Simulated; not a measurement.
# Bi4Cl4Se4, r2SCAN: a self-consistent calculation at fixed positions

Program: an electronic-structure code (development build), plane waves with its own PAW datasets. The cell is a known structure type with other elements put in, at an estimated volume, with no exact symmetry. It was generated, and needn't be a real material.

## Input

Lengths are in Å, energies in eV and positions fractional. Keys for the starting density, mixing and convergence are left out.

```yaml
crystal:
  lattice:
    - [7.8775724, 0.10360073, -0.03591113]
    - [0.13279742, 10.12719107, -0.10489161]
    - [-0.01865513, -0.04250922, 4.14687084]
  atoms:
    - { symbol: Bi, position: [0.107582, 0.133708, 0.192722] }
    - { symbol: Bi, position: [0.862664, 0.840616, 0.686191] }
    - { symbol: Bi, position: [0.62669, 0.347124, 0.229118] }
    - { symbol: Bi, position: [0.403213, 0.617177, 0.857546] }
    - { symbol: Cl, position: [0.509701, 0.789798, 0.25355] }
    - { symbol: Cl, position: [0.481477, 0.196439, 0.774015] }
    - { symbol: Cl, position: [0.982716, 0.700562, 0.286951] }
    - { symbol: Cl, position: [0.02744, 0.269946, 0.658837] }
    - { symbol: Se, position: [0.793357, 0.068296, 0.233233] }
    - { symbol: Se, position: [0.258144, 0.967702, 0.710133] }
    - { symbol: Se, position: [0.237952, 0.453147, 0.232613] }
    - { symbol: Se, position: [0.712495, 0.57312, 0.700255] }
kpoints:
  mp_grid: { grid: [3, 2, 4], shift: [0.0, 0.0, 0.5] }
magnetization:
  spin_polarized: false
scf:
  occupations: { method: fermi_dirac }
  lower_state_search: "off"
hamiltonian:
  pseudopotentials: { kind: paw }
  xc: r2scan
basis:
  ecutwfc: 500
```

## Result

- Free energy: -75894.9559 eV per cell, -6324.5797 eV per atom (its zero depends on the PAW datasets)
- Energy extrapolated to zero smearing: -75894.9482 eV per cell
- Valence electrons: 152
- k-points at the start of the run: 12
- Spin: not polarised

Electrons near each atom are the smooth valence density's integral over a sphere (radii in Å: Bi 1.40, Cl 1.28, Se 1.40). The spheres may overlap, only waves up to 11 Å⁻¹ are summed, and the values aren't ionic charges.

| Atom | Electrons |
|---|---|
| Bi 1 | 12.79 |
| Bi 2 | 12.63 |
| Bi 3 | 12.51 |
| Bi 4 | 12.79 |
| Cl 5 | 6.24 |
| Cl 6 | 6.19 |
| Cl 7 | 6.30 |
| Cl 8 | 6.35 |
| Se 9 | 15.03 |
| Se 10 | 14.89 |
| Se 11 | 14.90 |
| Se 12 | 15.04 |

Long-wave Fourier components of the smooth valence density, as the integral over the cell of the density times exp(-iG·r), in electrons:

| h k l | d, Å | Re | Im |
|---|---|---|---|
| 0 1 0 | 10.123 | 0.09 | -1.75 |
| 1 0 0 | 7.875 | -0.40 | 1.83 |
| 1 1 0 | 6.296 | 16.2 | -4.66 |
| 1 -1 0 | 6.139 | 28.2 | 3.80 |
| 0 2 0 | 5.061 | 13.9 | -12.6 |
| 1 2 0 | 4.309 | 3.59 | -13.2 |
| 1 -2 0 | 4.208 | -7.49 | -10.7 |
| 0 0 1 | 4.146 | -0.18 | -3.76 |
| 2 0 0 | 3.938 | -25.2 | -0.36 |
| 0 1 -1 | 3.865 | 23.0 | -6.88 |
| 0 1 1 | 3.810 | -30.3 | -3.60 |
| 2 1 0 | 3.703 | -26.1 | 11.8 |
| 1 0 -1 | 3.682 | -8.77 | 0.94 |
| 1 0 1 | 3.656 | -7.16 | -16.5 |

This state isn't known to be the ground state.
